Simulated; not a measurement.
# Pb2Ni3S2, r2SCAN: a self-consistent calculation at fixed positions

Program: an electronic-structure code (development build), plane waves with its own PAW datasets. The cell is strained, with displaced atoms. It was generated, and needn't be a real material.

## Input

Lengths are in Å, energies in eV and positions fractional. Keys for the starting density, mixing and convergence are left out.

```yaml
crystal:
  lattice:
    - [2.815888, -1.63951, -4.590454]
    - [-0.009855, 3.256427, -4.588497]
    - [2.842064, 1.643243, 4.605163]
  atoms:
    - { symbol: Pb, position: [0.016191, 0.019602, 0.020778] }
    - { symbol: Pb, position: [0.491354, 0.480868, 0.433298] }
    - { symbol: Ni, position: [0.537381, 0.977233, 0.524805] }
    - { symbol: Ni, position: [0.008993, 0.51756, 0.553472] }
    - { symbol: Ni, position: [0.953295, 0.085647, 0.533182] }
    - { symbol: S, position: [0.308134, 0.21879, 0.83551] }
    - { symbol: S, position: [0.660362, 0.734445, 0.132882] }
kpoints:
  mp_grid: { grid: [4, 4, 4], shift: [0.0, 0.0, 0.5] }
magnetization:
  spin_polarized: false
scf:
  occupations: { method: fermi_dirac }
  lower_state_search: "off"
hamiltonian:
  pseudopotentials: { kind: paw }
  xc: r2scan
basis:
  ecutwfc: 500
```

## Result

- Free energy: -43190.3027 eV per cell, -6170.0432 eV per atom (its zero depends on the PAW datasets)
- Energy extrapolated to zero smearing: -43190.2468 eV per cell
- Valence electrons: 94
- k-points at the start of the run: 32
- Spin: not polarised

Electrons near each atom are the smooth valence density's integral over a sphere (radii in Å: Pb 1.40, Ni 1.38, S 1.32). The spheres may overlap, only waves up to 11 Å⁻¹ are summed, and the values aren't ionic charges.

| Atom | Electrons |
|---|---|
| Pb 1 | 11.97 |
| Pb 2 | 12.09 |
| Ni 3 | 17.93 |
| Ni 4 | 17.55 |
| Ni 5 | 17.90 |
| S 6 | 5.61 |
| S 7 | 5.30 |

Long-wave Fourier components of the smooth valence density, as its integral over the cell times exp(-iG·r), in electrons:

| h k l | d, Å | Re | Im |
|---|---|---|---|
| 0 0 1 | 4.628 | -40.3 | 5.91 |
| 1 0 0 | 4.610 | 11.8 | 5.45 |
| 0 1 0 | 4.610 | 13.9 | -6.54 |
| 1 1 -1 | 4.595 | 14.0 | 5.50 |
| 1 0 -1 | 3.999 | -1.83 | -15.9 |
| 0 1 -1 | 3.997 | -1.38 | 0.90 |
| 1 1 0 | 3.983 | -3.49 | -1.94 |
| 0 1 1 | 2.830 | 5.55 | 6.35 |
| 1 0 1 | 2.829 | 1.90 | 0.92 |
| 1 1 -2 | 2.828 | 4.13 | -11.0 |
| 1 -1 0 | 2.826 | 1.38 | 13.5 |
| 2 1 -1 | 2.815 | 5.30 | -1.16 |
| 1 2 -1 | 2.813 | 6.62 | 8.09 |
| 1 0 -2 | 2.416 | 6.02 | 19.2 |

This state isn't known to be the ground state.
